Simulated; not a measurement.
# SrGeO3, r2SCAN with spin-orbit coupling: a self-consistent calculation at fixed positions

Program: an electronic-structure code (development build), plane waves with its own PAW datasets. The cell is strained, with displaced atoms. It was generated, and needn't be a real material.

## Input

Lengths are in Å, energies in eV and positions fractional. Keys for the starting density, mixing and convergence are left out.

```yaml
crystal:
  lattice:
    - [4.036306, 0.041677, 0.050669]
    - [0.041677, 3.788091, 0.010311]
    - [0.050669, 0.010311, 3.996162]
  atoms:
    - { symbol: Sr, position: [0.997921, 0.013564, 0.008185] }
    - { symbol: Ge, position: [0.506498, 0.502434, 0.506286] }
    - { symbol: O, position: [0.001828, 0.494378, 0.510329] }
    - { symbol: O, position: [0.499708, 0.998349, 0.512991] }
    - { symbol: O, position: [0.510757, 0.478652, 0.013801] }
kpoints:
  mp_grid: { grid: [5, 5, 5], shift: [0.5, 0.5, 0.0] }
magnetization:
  noncollinear: true
  spin_orbit: true
scf:
  occupations: { method: gaussian, width: 0.015 }
hamiltonian:
  pseudopotentials: { kind: paw_fr }
  xc: r2scan
basis:
  ecutwfc: 500
```

## Result

- Free energy: -9560.5484 eV per cell, -1912.1097 eV per atom (its zero depends on the PAW datasets)
- Energy extrapolated to zero smearing: -9560.5484 eV per cell
- Valence electrons: 42
- k-points at the start of the run: 63
- Spin: spinor wavefunctions, with every site's spin moment under 0.01 μB

Electrons near each atom are the smooth valence density's integral over a sphere (radii in Å: Sr 1.40, Ge 1.40, O 0.95). The spheres may overlap, only waves up to 11 Å⁻¹ are summed, and the values aren't ionic charges.

| Atom | Electrons |
|---|---|
| Sr 1 | 8.00 |
| Ge 2 | 13.69 |
| O 3 | 5.73 |
| O 4 | 5.78 |
| O 5 | 5.74 |

Long-wave Fourier components of the smooth valence density, as the integral over the cell of the density times exp(-iG·r), in electrons:

| h k l | d, Å | Re | Im |
|---|---|---|---|
| 1 0 0 | 4.035 | -9.79 | 0.81 |
| 0 0 1 | 3.995 | -9.79 | 0.41 |
| 0 1 0 | 3.787 | -9.71 | -1.15 |
| 1 0 1 | 2.875 | 9.16 | -0.23 |
| 1 0 -1 | 2.804 | 8.95 | 0.30 |
| 1 1 0 | 2.791 | 8.90 | -0.70 |
| 0 1 1 | 2.755 | 8.80 | -1.09 |
| 0 1 -1 | 2.742 | 8.91 | -0.85 |
| 1 -1 0 | 2.733 | 8.68 | -0.44 |
| 1 1 1 | 2.311 | 6.01 | -0.09 |
| 1 -1 1 | 2.270 | 5.59 | -1.09 |
| 1 1 -1 | 2.266 | 5.66 | 1.28 |
| 1 -1 -1 | 2.241 | 5.52 | 0.25 |
| 2 0 0 | 2.017 | 18.9 | -1.02 |

This state isn't known to be the ground state.
